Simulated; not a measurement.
# CsCd4As3, r2SCAN with spin-orbit coupling: a self-consistent calculation at fixed positions

Program: an electronic-structure code (development build), plane waves with its own PAW datasets. The cell is a crystal's, with a point defect. It was generated, and needn't be a real material.

## Input

Lengths are in Å, energies in eV and positions fractional. Keys for the starting density, mixing and convergence are left out.

```yaml
crystal:
  lattice:
    - [4.356365, 0.005502, 0.013688]
    - [0.005502, 4.393556, -0.005787]
    - [0.032818, -0.013875, 10.710968]
  atoms:
    - { symbol: Cs, position: [0.995794, 0.994654, 0.499461] }
    - { symbol: Cd, position: [0.006907, 0.501252, 0.161861] }
    - { symbol: As, position: [0.497515, 0.006561, 0.162161] }
    - { symbol: Cd, position: [0.997757, 0.507598, 0.836475] }
    - { symbol: Cd, position: [0.502172, 0.99599, 0.834861] }
    - { symbol: Cd, position: [0.499128, 0.504992, 0.301557] }
    - { symbol: As, position: [0.506537, 0.500511, 0.696081] }
    - { symbol: As, position: [0.989561, 0.006033, 0.001619] }
kpoints:
  mp_grid: { grid: [4, 4, 2], shift: [0.0, 0.5, 0.5] }
magnetization:
  noncollinear: true
  spin_orbit: true
scf:
  occupations: { method: cold, width: 0.2886 }
hamiltonian:
  pseudopotentials: { kind: paw_fr }
  xc: r2scan
basis:
  ecutwfc: 500
```

## Result

- Free energy: -53298.2248 eV per cell, -6662.2781 eV per atom (its zero depends on the PAW datasets)
- Energy extrapolated to zero smearing: -53298.2146 eV per cell
- Valence electrons: 134
- k-points at the start of the run: 16
- Spin: spinor wavefunctions, with every site's spin moment under 0.01 μB

Electrons near each atom are the smooth valence density's integral over a sphere (radii in Å: Cs 1.40, Cd 1.40, As 1.40). The spheres may overlap, only waves up to 11 Å⁻¹ are summed, and the values aren't ionic charges.

| Atom | Electrons |
|---|---|
| Cs 1 | 6.71 |
| Cd 2 | 18.82 |
| As 3 | 13.97 |
| Cd 4 | 18.80 |
| Cd 5 | 18.81 |
| Cd 6 | 18.92 |
| As 7 | 14.14 |
| As 8 | 14.10 |

Long-wave Fourier components of the smooth valence density, as its integral over the cell times exp(-iG·r), in electrons:

| h k l | d, Å | Re | Im |
|---|---|---|---|
| 0 0 1 | 10.711 | 32.8 | -0.40 |
| 0 0 2 | 5.355 | -35.1 | 5.52 |
| 0 1 0 | 4.394 | -15.4 | 1.08 |
| 1 0 0 | 4.356 | -7.22 | 0.91 |
| 0 1 -1 | 4.069 | 14.8 | -7.52 |
| 0 1 1 | 4.061 | 13.0 | 6.77 |
| 1 0 1 | 4.044 | 16.7 | 0.44 |
| 1 0 -1 | 4.027 | 20.0 | 0.13 |
| 0 0 3 | 3.570 | -26.6 | 1.26 |
| 0 1 -2 | 3.401 | 37.5 | -2.10 |
| 0 1 2 | 3.392 | 34.5 | 0.04 |
| 1 0 2 | 3.390 | 32.5 | -4.55 |
| 1 0 -2 | 3.369 | 33.8 | 5.90 |
| 1 1 0 | 3.097 | -13.9 | 0.94 |

This state isn't known to be the ground state.
